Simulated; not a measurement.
# Au4Se8Na4, a composed functional: a self-consistent calculation at fixed positions

Program: an electronic-structure code (development build), plane waves with its own PAW datasets. The cell is a slab in vacuum. It was generated, and needn't be a real material.

## Input

Lengths are in Å, energies in eV and positions fractional. Keys for the starting density, mixing and convergence are left out.

```yaml
crystal:
  lattice:
    - [7.087506, 0.0, 0.0]
    - [-1.86348, -6.505432, 0.0]
    - [0.0, 0.0, 23.59370917]
  atoms:
    - { symbol: Au, position: [0.24927, 0.995233, 0.55057004] }
    - { symbol: Au, position: [0.798969, 0.479466, 0.38364439] }
    - { symbol: Au, position: [0.783483, 0.996045, 0.45207017] }
    - { symbol: Au, position: [0.234046, 0.445682, 0.63107886] }
    - { symbol: Se, position: [0.412021, 0.198864, 0.6137154] }
    - { symbol: Se, position: [0.632175, 0.232112, 0.42784244] }
    - { symbol: Se, position: [0.565295, 0.736701, 0.39904384] }
    - { symbol: Se, position: [0.415882, 0.699932, 0.57472233] }
    - { symbol: Na, position: [0.304211, 0.447053, 0.44974194] }
    - { symbol: Na, position: [0.766688, 0.975822, 0.6277639] }
    - { symbol: Na, position: [0.742879, 0.474844, 0.57126516] }
    - { symbol: Na, position: [0.290933, 0.996205, 0.388927] }
    - { symbol: Se, position: [0.992153, 0.164501, 0.53064399] }
    - { symbol: Se, position: [0.993038, 0.299293, 0.36026552] }
    - { symbol: Se, position: [0.023366, 0.745154, 0.47375274] }
    - { symbol: Se, position: [0.999083, 0.651916, 0.63973448] }
kpoints:
  mp_grid: { grid: [3, 3, 1], shift: [0.5, 0.0, 0.0] }
magnetization:
  spin_polarized: false
scf:
  occupations: { method: fermi_dirac }
  lower_state_search: "off"
hamiltonian:
  pseudopotentials: { kind: paw }
  xc:
    exchange: { pbe: { weight: 1.0, kappa: 0.969, mu: 0.138 } }
    correlation: pbe
efield:
  axis: 3
  dipole_correction: true
  amplitude: 0.024
basis:
  ecutwfc: 420
```

## Result

- Free energy: -101389.8520 eV per cell, -6336.8657 eV per atom (its zero depends on the PAW datasets)
- Energy extrapolated to zero smearing: -101389.7876 eV per cell
- Valence electrons: 240
- k-points at the start of the run: 5
- Spin: not polarised

Electrons near each atom are the smooth valence density's integral over a sphere (radii in Å: Au 1.40, Se 1.40, Na 1.40). The spheres may overlap, only waves up to 11 Å⁻¹ are summed, and the values aren't ionic charges.

| Atom | Electrons |
|---|---|
| Au 1 | 18.15 |
| Au 2 | 18.43 |
| Au 3 | 18.15 |
| Au 4 | 18.03 |
| Se 5 | 15.52 |
| Se 6 | 15.95 |
| Se 7 | 15.12 |
| Se 8 | 15.10 |
| Na 9 | 8.31 |
| Na 10 | 8.18 |
| Na 11 | 8.40 |
| Na 12 | 8.25 |
| Se 13 | 15.10 |
| Se 14 | 15.30 |
| Se 15 | 14.88 |
| Se 16 | 14.98 |

Long-wave Fourier components of the smooth valence density, as the integral over the cell of the density times exp(-iG·r), in electrons:

| h k l | d, Å | Re | Im |
|---|---|---|---|
| 0 0 1 | 23.594 | -197 | 4.97 |
| 0 0 2 | 11.797 | 93.1 | -4.02 |
| 0 0 3 | 7.865 | 14.4 | -3.43 |
| 1 0 0 | 6.814 | 16.3 | 0.46 |
| 1 0 1 | 6.546 | 21.7 | -2.65 |
| 1 0 -1 | 6.546 | -44.7 | 0.68 |
| 0 1 0 | 6.505 | -4.04 | -9.11 |
| 0 1 1 | 6.271 | -12.9 | 4.27 |
| 0 1 -1 | 6.271 | 3.75 | 7.10 |
| 1 0 2 | 5.900 | -48.4 | 3.75 |
| 1 0 -2 | 5.900 | 54.4 | -0.42 |
| 0 0 4 | 5.898 | -74.8 | 12.0 |
| 0 1 2 | 5.697 | 32.4 | 2.82 |
| 0 1 -2 | 5.697 | 14.6 | 1.39 |

This state isn't known to be the ground state.
